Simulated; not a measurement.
# Y2C2I2, a composed functional: a self-consistent calculation at fixed positions

Program: an electronic-structure code (development build), plane waves with its own PAW datasets. The cell is strained, with displaced atoms. It was generated, and needn't be a real material.

## Input

Lengths are in Å, energies in eV and positions fractional. Keys for the starting density, mixing and convergence are left out.

```yaml
crystal:
  lattice:
    - [0.001812, 3.851785, 0.002205]
    - [3.567504, -1.924212, 0.012481]
    - [0.499109, -0.005676, -10.410791]
  atoms:
    - { symbol: "Y", position: [0.145054, 0.296163, 0.867396] }
    - { symbol: "Y", position: [0.858101, 0.705192, 0.138189] }
    - { symbol: C, position: [0.411169, 0.83902, 0.969113] }
    - { symbol: C, position: [0.574882, 0.158666, 0.0299] }
    - { symbol: I, position: [0.187772, 0.353381, 0.334316] }
    - { symbol: I, position: [0.837112, 0.658374, 0.668302] }
kpoints:
  mp_grid: { grid: [5, 5, 2], shift: [0.5, 0.5, 0.5] }
magnetization:
  spin_polarized: false
scf:
  occupations: { method: fermi_dirac }
  lower_state_search: "off"
hamiltonian:
  pseudopotentials: { kind: paw }
  xc:
    exchange: { pbe: { weight: 1.0, kappa: 0.635, mu: 0.1767 } }
    correlation: lda
basis:
  ecutwfc: 420
```

## Result

- Free energy: -23301.2950 eV per cell, -3883.5492 eV per atom (its zero depends on the PAW datasets)
- Energy extrapolated to zero smearing: -23301.2618 eV per cell
- Valence electrons: 64
- k-points at the start of the run: 25
- Spin: not polarised

Electrons near each atom are the smooth valence density's integral over a sphere (radii in Å: Y 1.40, C 1.06, I 1.40). The spheres may overlap, only waves up to 11 Å⁻¹ are summed, and the values aren't ionic charges.

| Atom | Electrons |
|---|---|
| Y 1 | 8.99 |
| Y 2 | 8.97 |
| C 3 | 4.27 |
| C 4 | 4.26 |
| I 5 | 15.22 |
| I 6 | 15.21 |

Long-wave Fourier components of the smooth valence density, as its integral over the cell times exp(-iG·r), in electrons:

| h k l | d, Å | Re | Im |
|---|---|---|---|
| 0 0 1 | 10.413 | 4.81 | -0.07 |
| 0 0 2 | 5.206 | -9.88 | 0.34 |
| 0 1 0 | 3.565 | -14.1 | 0.53 |
| 0 0 3 | 3.471 | 17.3 | 0.02 |
| 0 1 1 | 3.419 | -1.42 | 0.31 |
| 1 0 0 | 3.390 | 12.8 | -1.08 |
| 1 -1 0 | 3.388 | 12.6 | -0.65 |
| 0 1 -1 | 3.328 | 14.9 | -0.77 |
| 1 0 1 | 3.243 | -14.0 | 1.37 |
| 1 -1 -1 | 3.242 | -14.2 | 0.72 |
| 1 0 -1 | 3.205 | 4.81 | -1.06 |
| 1 -1 1 | 3.201 | 3.80 | -0.70 |
| 0 1 2 | 3.004 | 31.2 | -1.48 |
| 0 1 -2 | 2.883 | -13.6 | -0.12 |

This state isn't known to be the ground state.
